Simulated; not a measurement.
# Ag2Hg4Ti2, PBE: a self-consistent calculation at fixed positions

Program: an electronic-structure code (development build), plane waves with its own PAW datasets. The cell is strained, with displaced atoms. It was generated, and needn't be a real material.

## Input

Lengths are in Å, energies in eV and positions fractional. Keys for the starting density, mixing and convergence are left out.

```yaml
crystal:
  lattice:
    - [4.140922, -0.027468, -0.073299]
    - [-0.099178, 4.036899, 4.133715]
    - [-0.044242, -4.169431, 4.269185]
  atoms:
    - { symbol: Ag, position: [0.984935, 0.014929, 0.011471] }
    - { symbol: Ag, position: [0.993763, 0.493566, 0.492831] }
    - { symbol: Hg, position: [0.011855, 0.481335, 0.007145] }
    - { symbol: Hg, position: [0.016911, 0.981311, 0.516327] }
    - { symbol: Hg, position: [0.503106, 0.245367, 0.246687] }
    - { symbol: Hg, position: [0.503929, 0.760754, 0.753448] }
    - { symbol: Ti, position: [0.489115, 0.744775, 0.256868] }
    - { symbol: Ti, position: [0.487733, 0.266051, 0.747814] }
kpoints:
  mp_grid: { grid: [4, 3, 3], shift: [0.5, 0.0, 0.5] }
magnetization:
  spin_polarized: false
scf:
  occupations: { method: fermi_dirac }
  lower_state_search: "off"
hamiltonian:
  pseudopotentials: { kind: paw }
  xc: pbe
basis:
  ecutwfc: 420
```

## Result

- Free energy: -75432.5927 eV per cell, -9429.0741 eV per atom (its zero depends on the PAW datasets)
- Energy extrapolated to zero smearing: -75432.4448 eV per cell
- Valence electrons: 142
- k-points at the start of the run: 18
- Spin: not polarised

Electrons near each atom are the smooth valence density's integral over a sphere (radii in Å: Ag 1.40, Hg 1.40, Ti 1.40). The spheres may overlap, only waves up to 11 Å⁻¹ are summed, and the values aren't ionic charges.

| Atom | Electrons |
|---|---|
| Ag 1 | 18.22 |
| Ag 2 | 18.22 |
| Hg 3 | 18.81 |
| Hg 4 | 18.79 |
| Hg 5 | 18.81 |
| Hg 6 | 18.78 |
| Ti 7 | 10.72 |
| Ti 8 | 10.74 |

Long-wave Fourier components of the smooth valence density, as its integral over the cell times exp(-iG·r), in electrons:

| h k l | d, Å | Re | Im |
|---|---|---|---|
| 0 0 1 | 5.965 | 0.20 | -0.96 |
| 0 1 0 | 5.774 | 0.25 | -2.24 |
| 0 1 1 | 4.198 | -13.6 | -2.84 |
| 1 0 0 | 4.139 | 12.2 | -1.39 |
| 0 1 -1 | 4.101 | 13.0 | -6.44 |
| 1 0 -1 | 3.424 | -0.33 | 2.06 |
| 1 -1 0 | 3.420 | -0.45 | 2.29 |
| 1 0 1 | 3.377 | 0.12 | 0.41 |
| 1 1 0 | 3.311 | -0.33 | -1.39 |
| 1 -1 -1 | 3.000 | 10.6 | 4.19 |
| 0 0 2 | 2.983 | 10.3 | -3.85 |
| 1 -1 1 | 2.934 | -9.22 | 10.2 |
| 1 1 1 | 2.897 | 10.4 | 0.44 |
| 1 1 -1 | 2.893 | -9.79 | 0.64 |

This state isn't known to be the ground state.
